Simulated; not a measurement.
# Li4H4Rh, PBE: a self-consistent calculation at fixed positions

Program: an electronic-structure code (development build), plane waves with its own PAW datasets. The cell is disordered. It was generated, and needn't be a real material.

## Input

Lengths are in Å, energies in eV and positions fractional. Keys for the starting density, mixing and convergence are left out.

```yaml
crystal:
  lattice:
    - [4.778174, -0.281528, -0.268421]
    - [0.436204, 4.168066, -0.846815]
    - [-0.55513, 0.860014, 4.545219]
  atoms:
    - { symbol: Li, position: [0.531694, 0.978741, 0.371271] }
    - { symbol: Li, position: [0.736874, 0.139929, 0.93386] }
    - { symbol: Li, position: [0.07606, 0.119844, 0.569703] }
    - { symbol: Li, position: [0.391274, 0.591245, 0.722974] }
    - { symbol: H, position: [0.596984, 0.442561, 0.260992] }
    - { symbol: H, position: [0.761159, 0.748078, 0.727079] }
    - { symbol: H, position: [0.370302, 0.979143, 0.938536] }
    - { symbol: H, position: [0.903399, 0.700435, 0.476717] }
    - { symbol: Rh, position: [0.124806, 0.541116, 0.170203] }
kpoints:
  mp_grid: { grid: [4, 4, 4], shift: [0.0, 0.5, 0.0] }
magnetization:
  spin_polarized: false
scf:
  occupations: { method: fermi_dirac }
  lower_state_search: "off"
hamiltonian:
  pseudopotentials: { kind: paw }
  xc: pbe
basis:
  ecutwfc: 420
```

## Result

- Free energy: -7283.7537 eV per cell, -809.3060 eV per atom (its zero depends on the PAW datasets)
- Energy extrapolated to zero smearing: -7283.7257 eV per cell
- Valence electrons: 33
- k-points at the start of the run: 32
- Spin: not polarised

Electrons near each atom are the smooth valence density's integral over a sphere (radii in Å: Li 1.40, H 0.66, Rh 1.40). The spheres may overlap, only waves up to 11 Å⁻¹ are summed, and the values aren't ionic charges.

| Atom | Electrons |
|---|---|
| Li 1 | 2.75 |
| Li 2 | 2.76 |
| Li 3 | 2.72 |
| Li 4 | 2.84 |
| H 5 | 0.54 |
| H 6 | 0.60 |
| H 7 | 0.60 |
| H 8 | 0.56 |
| Rh 9 | 15.97 |

Long-wave Fourier components of the smooth valence density, as its integral over the cell times exp(-iG·r), in electrons:

| h k l | d, Å | Re | Im |
|---|---|---|---|
| 1 0 0 | 4.706 | 7.14 | -8.54 |
| 0 0 1 | 4.579 | 4.49 | -9.55 |
| 0 1 0 | 4.268 | -9.80 | 3.24 |
| 1 0 -1 | 3.631 | 9.47 | 4.21 |
| 1 1 0 | 3.246 | -4.84 | 9.36 |
| 0 1 -1 | 3.147 | -7.08 | -8.41 |
| 0 1 1 | 3.098 | -3.49 | 8.71 |
| 1 -1 0 | 3.083 | -9.63 | 7.75 |
| 1 0 1 | 3.017 | -3.20 | -8.04 |
| 1 1 -1 | 2.840 | -8.64 | -1.04 |
| 1 -1 -1 | 2.697 | -8.65 | -6.96 |
| 1 1 1 | 2.491 | 6.38 | 11.4 |
| 1 -1 1 | 2.438 | -4.28 | 10.5 |
| 2 0 0 | 2.353 | 1.03 | -8.45 |

This state isn't known to be the ground state.
